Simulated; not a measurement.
# Au2Rb2Se2, a composed functional: a self-consistent calculation at fixed positions

Program: an electronic-structure code (development build), plane waves with its own PAW datasets. The cell is strained, with displaced atoms. It was generated, and needn't be a real material.

## Input

Lengths are in Å, energies in eV and positions fractional. Keys for the starting density, mixing and convergence are left out.

```yaml
crystal:
  lattice:
    - [3.521864, 4.043878, 0.000637]
    - [3.453802, -3.988478, 0.053582]
    - [-0.053915, 0.042854, -6.816628]
  atoms:
    - { symbol: Au, position: [0.004825, 0.99363, 0.993938] }
    - { symbol: Au, position: [0.980443, 0.001604, 0.494967] }
    - { symbol: Rb, position: [0.354072, 0.628878, 0.752953] }
    - { symbol: Rb, position: [0.629842, 0.368924, 0.234476] }
    - { symbol: Se, position: [0.815864, 0.208659, 0.757945] }
    - { symbol: Se, position: [0.19742, 0.797093, 0.236181] }
kpoints:
  mp_grid: { grid: [4, 4, 3], shift: [0.5, 0.5, 0.5] }
magnetization:
  spin_polarized: false
scf:
  occupations: { method: fermi_dirac }
  lower_state_search: "off"
hamiltonian:
  pseudopotentials: { kind: paw }
  xc: { exchange: rpbe, correlation: none }
basis:
  ecutwfc: 420
```

## Result

- Free energy: -43375.1905 eV per cell, -7229.1984 eV per atom (its zero depends on the PAW datasets)
- Energy extrapolated to zero smearing: -43375.1905 eV per cell
- Valence electrons: 88
- k-points at the start of the run: 24
- Spin: not polarised

Electrons near each atom are the smooth valence density's integral over a sphere (radii in Å: Au 1.40, Rb 1.40, Se 1.40). The spheres may overlap, only waves up to 11 Å⁻¹ are summed, and the values aren't ionic charges.

| Atom | Electrons |
|---|---|
| Au 1 | 18.09 |
| Au 2 | 17.97 |
| Rb 3 | 7.47 |
| Rb 4 | 7.46 |
| Se 5 | 15.39 |
| Se 6 | 15.32 |

Long-wave Fourier components of the smooth valence density, as the integral over the cell of the density times exp(-iG·r), in electrons:

| h k l | d, Å | Re | Im |
|---|---|---|---|
| 0 0 1 | 6.816 | 2.88 | 0.17 |
| 1 0 0 | 5.310 | 33.7 | 0.62 |
| 0 1 0 | 5.223 | 30.7 | 0.28 |
| 1 0 -1 | 4.196 | 15.6 | -3.94 |
| 0 1 -1 | 4.187 | -16.5 | 1.27 |
| 1 0 1 | 4.182 | -15.0 | -0.85 |
| 0 1 1 | 4.106 | 16.4 | 0.42 |
| 1 -1 0 | 4.016 | 6.79 | 1.32 |
| 1 1 0 | 3.487 | 59.4 | 0.77 |
| 1 -1 1 | 3.480 | -25.2 | -3.32 |
| 1 -1 -1 | 3.440 | 22.4 | -3.26 |
| 0 0 2 | 3.408 | -7.19 | 0.20 |
| 1 1 -1 | 3.124 | 0.41 | -1.26 |
| 1 1 1 | 3.085 | 3.75 | -1.27 |

This state isn't known to be the ground state.
